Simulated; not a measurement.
# HNb2Ge, a composed functional: a self-consistent calculation at fixed positions

Program: an electronic-structure code (development build), plane waves with its own PAW datasets. The system is an isolated atom, molecule or cluster in a periodic box.

## Input

Lengths are in Å, energies in eV and positions fractional. Keys for the starting density, mixing and convergence are left out.

```yaml
crystal:
  lattice:
    - [10.985271, 0.0, 0.0]
    - [0.0, 10.456159, 0.0]
    - [0.0, 0.0, 11.854295]
  atoms:
    - { symbol: H, position: [0.388421664, 0.471960954, 0.434773568] }
    - { symbol: Nb, position: [0.611578336, 0.591923068, 0.359946956], spin: 1 }
    - { symbol: Ge, position: [0.57216249, 0.408076932, 0.522936511] }
    - { symbol: Nb, position: [0.456747173, 0.58919791, 0.640053044], spin: 1 }
kpoints:
  mp_grid: { grid: [1, 1, 1], shift: [0, 0, 0] }
magnetization:
  spin_polarized: true
scf:
  occupations: { method: gaussian, width: 0.0102 }
  lower_state_search: full
hamiltonian:
  pseudopotentials: { kind: paw }
  xc: { exchange: pbe, correlation: pbe, exx: { coeff: 0.194 } }
basis:
  ecutwfc: 420
```

## Result

- Free energy: -13406.1592 eV per cell, -3351.5398 eV per atom (its zero depends on the PAW datasets)
- Energy extrapolated to zero smearing: -13406.1592 eV per cell
- Valence electrons: 41
- k-points at the start of the run: 1
- Spin: collinear
- Total spin moment of the cell: about 1.0 μB

Electrons near each atom are the smooth valence density's integral over a sphere (radii in Å: H 0.66, Nb 1.40, Ge 1.40). The spheres may overlap, only waves up to 11 Å⁻¹ are summed, and the values aren't ionic charges. The spin moments are the program's own, from other spheres that don't overlap.

| Atom | Electrons | Spin moment, μB |
|---|---|---|
| H 1 | 0.50 | 0.03 |
| Nb 2 | 11.07 | 2.54 |
| Ge 3 | 12.63 | 0.10 |
| Nb 4 | 11.04 | -2.16 |

Long-wave Fourier components of the smooth valence density, as its integral over the cell times exp(-iG·r), in electrons:

| h k l | d, Å | Re | Im |
|---|---|---|---|
| 0 0 1 | 11.854 | -30.3 | 1.45 |
| 1 0 0 | 10.985 | -34.0 | 9.90 |
| 0 1 0 | 10.456 | -32.8 | 5.28 |
| 1 0 1 | 8.057 | 32.3 | -11.1 |
| 1 0 -1 | 8.057 | 18.4 | -4.82 |
| 0 1 1 | 7.842 | 25.5 | -1.93 |
| 0 1 -1 | 7.842 | 23.2 | 0.46 |
| 1 1 0 | 7.574 | 27.9 | -11.7 |
| 1 -1 0 | 7.574 | 26.7 | -3.84 |
| 1 1 1 | 6.382 | -27.4 | 13.5 |
| 1 1 -1 | 6.382 | -16.2 | -0.51 |
| 1 -1 1 | 6.382 | -24.4 | 4.07 |
| 1 -1 -1 | 6.382 | -13.6 | 7.92 |
| 0 0 2 | 5.927 | 8.96 | -2.78 |

This state isn't known to be the ground state.
